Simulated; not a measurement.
# KRh2P2, r2SCAN: a self-consistent calculation at fixed positions

Program: an electronic-structure code (development build), plane waves with its own PAW datasets. The cell is a slab in vacuum. It was generated, and needn't be a real material.

## Input

Lengths are in Å, energies in eV and positions fractional. Keys for the starting density, mixing and convergence are left out.

```yaml
crystal:
  lattice:
    - [3.892281, 0.0, 0.0]
    - [-1.930001, -6.775482, 0.0]
    - [0.0, 0.0, 19.85925743]
  atoms:
    - { symbol: K, position: [0.0582, 0.151471, 0.57198803] }
    - { symbol: Rh, position: [0.248498, 0.542456, 0.42801198] }
    - { symbol: Rh, position: [0.818801, 0.655255, 0.5312182] }
    - { symbol: P, position: [0.572385, 0.313262, 0.45818966] }
    - { symbol: P, position: [0.426088, 0.822051, 0.50847113] }
kpoints:
  mp_grid: { grid: [5, 3, 1], shift: [0.5, 0.0, 0.0] }
magnetization:
  spin_polarized: false
scf:
  occupations: { method: fermi_dirac }
  lower_state_search: "off"
hamiltonian:
  pseudopotentials: { kind: paw }
  xc: r2scan
efield:
  axis: 3
  dipole_correction: true
  amplitude: -0.276
basis:
  ecutwfc: 500
```

## Result

- Free energy: -15889.5606 eV per cell, -3177.9121 eV per atom (its zero depends on the PAW datasets)
- Energy extrapolated to zero smearing: -15889.4661 eV per cell
- Valence electrons: 53
- k-points at the start of the run: 8
- Spin: not polarised

Electrons near each atom are the smooth valence density's integral over a sphere (radii in Å: K 1.40, Rh 1.40, P 1.39). The spheres may overlap, only waves up to 11 Å⁻¹ are summed, and the values aren't ionic charges.

| Atom | Electrons |
|---|---|
| K 1 | 7.85 |
| Rh 2 | 15.99 |
| Rh 3 | 16.22 |
| P 4 | 4.20 |
| P 5 | 4.65 |

Long-wave Fourier components of the smooth valence density, as its integral over the cell times exp(-iG·r), in electrons:

| h k l | d, Å | Re | Im |
|---|---|---|---|
| 0 0 1 | 19.859 | -49.2 | -1.24 |
| 0 0 2 | 9.930 | 38.8 | 1.76 |
| 0 1 0 | 6.776 | -18.8 | 10.5 |
| 0 0 3 | 6.620 | -24.7 | -1.07 |
| 0 1 1 | 6.412 | 18.0 | -3.46 |
| 0 1 -1 | 6.412 | 16.7 | -17.5 |
| 0 1 2 | 5.597 | -14.1 | -1.73 |
| 0 1 -2 | 5.597 | -12.7 | 22.4 |
| 0 0 4 | 4.965 | 10.3 | -0.86 |
| 0 1 3 | 4.735 | 7.85 | 3.80 |
| 0 1 -3 | 4.735 | 8.15 | -23.6 |
| 0 1 4 | 4.005 | -0.41 | -2.68 |
| 0 1 -4 | 4.005 | -4.49 | 20.9 |
| 0 0 5 | 3.972 | 1.49 | 3.64 |

This state isn't known to be the ground state.
